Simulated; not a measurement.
# Fe2C2O6, r2SCAN: a self-consistent calculation at fixed positions

Program: an electronic-structure code (development build), plane waves with its own PAW datasets. The cell matches entry 2104746 of the Crystallography Open Database, at 1.042 times its volume per atom.

## Input

Lengths are in Å, energies in eV and positions fractional. Keys for the starting density, mixing and convergence are left out.

```yaml
crystal:
  lattice:
    - [2.37605758, 1.37181838, 5.19943402]
    - [-2.37605758, 1.37181838, 5.19943402]
    - [0.0, -2.74363677, 5.19943402]
  atoms:
    - { symbol: Fe, position: [0.0, 0.0, 0.0], spin: 4.0 }
    - { symbol: Fe, position: [0.5, 0.5, 0.5], spin: -4.0 }
    - { symbol: C, position: [0.25, 0.25, 0.25] }
    - { symbol: C, position: [0.75, 0.75, 0.75] }
    - { symbol: O, position: [0.52427, 0.97573, 0.25] }
    - { symbol: O, position: [0.25, 0.52427, 0.97573] }
    - { symbol: O, position: [0.97573, 0.25, 0.52427] }
    - { symbol: O, position: [0.47573, 0.02427, 0.75] }
    - { symbol: O, position: [0.75, 0.47573, 0.02427] }
    - { symbol: O, position: [0.02427, 0.75, 0.47573] }
kpoints:
  mp_grid: { grid: [5, 5, 5], shift: [0.0, 0.0, 0.0] }
magnetization:
  spin_polarized: true
scf:
  occupations: { method: fermi_dirac }
hamiltonian:
  pseudopotentials: { kind: paw }
  xc: r2scan
total_charge: 1
basis:
  ecutwfc: 500
```

## Result

- Free energy: -12893.5972 eV per cell, -1289.3597 eV per atom (its zero depends on the PAW datasets)
- Energy extrapolated to zero smearing: -12893.5288 eV per cell
- Valence electrons: 75
- k-points at the start of the run: 63 (the crystal's symmetry wasn't imposed)
- Spin: collinear
- Total spin moment of the cell: about 0.0 μB

Electrons near each atom are the smooth valence density's integral over a sphere (radii in Å: Fe 1.40, C 1.06, O 0.95). The spheres may overlap, only waves up to 11 Å⁻¹ are summed, and the values aren't ionic charges. The spin moments are the program's own, from other spheres that don't overlap.

| Atom | Electrons | Spin moment, μB |
|---|---|---|
| Fe 1 | 14.86 | 3.87 |
| Fe 2 | 14.86 | -3.87 |
| C 3 | 5.68 | 0.00 |
| C 4 | 5.68 | 0.00 |
| O 5 | 5.93 | 0.00 |
| O 6 | 5.93 | 0.00 |
| O 7 | 5.93 | 0.00 |
| O 8 | 5.93 | 0.00 |
| O 9 | 5.93 | 0.00 |
| O 10 | 5.93 | 0.00 |

Long-wave Fourier components of the smooth valence density, as its integral over the cell times exp(-iG·r), in electrons:

| h k l | d, Å | Re | Im |
|---|---|---|---|
| 1 1 0 | 3.640 | 12.8 | 0.00 |
| 1 0 1 | 3.640 | 12.9 | 0.00 |
| 0 1 1 | 3.640 | 12.8 | 0.00 |
| 1 1 2 | 2.831 | 31.2 | 0.00 |
| 2 1 1 | 2.831 | 31.2 | 0.00 |
| 1 2 1 | 2.831 | 31.1 | 0.00 |
| 2 2 2 | 2.600 | -6.90 | 0.00 |
| 0 1 -1 | 2.376 | 12.8 | 0.00 |
| 1 0 -1 | 2.376 | 12.7 | 0.00 |
| 1 -1 0 | 2.376 | 12.8 | 0.00 |
| 1 0 2 | 2.161 | 15.2 | 0.00 |
| 0 1 2 | 2.161 | -15.3 | 0.00 |
| 1 2 0 | 2.161 | -15.2 | 0.00 |
| 2 1 0 | 2.161 | 15.3 | 0.00 |

This state isn't known to be the ground state.
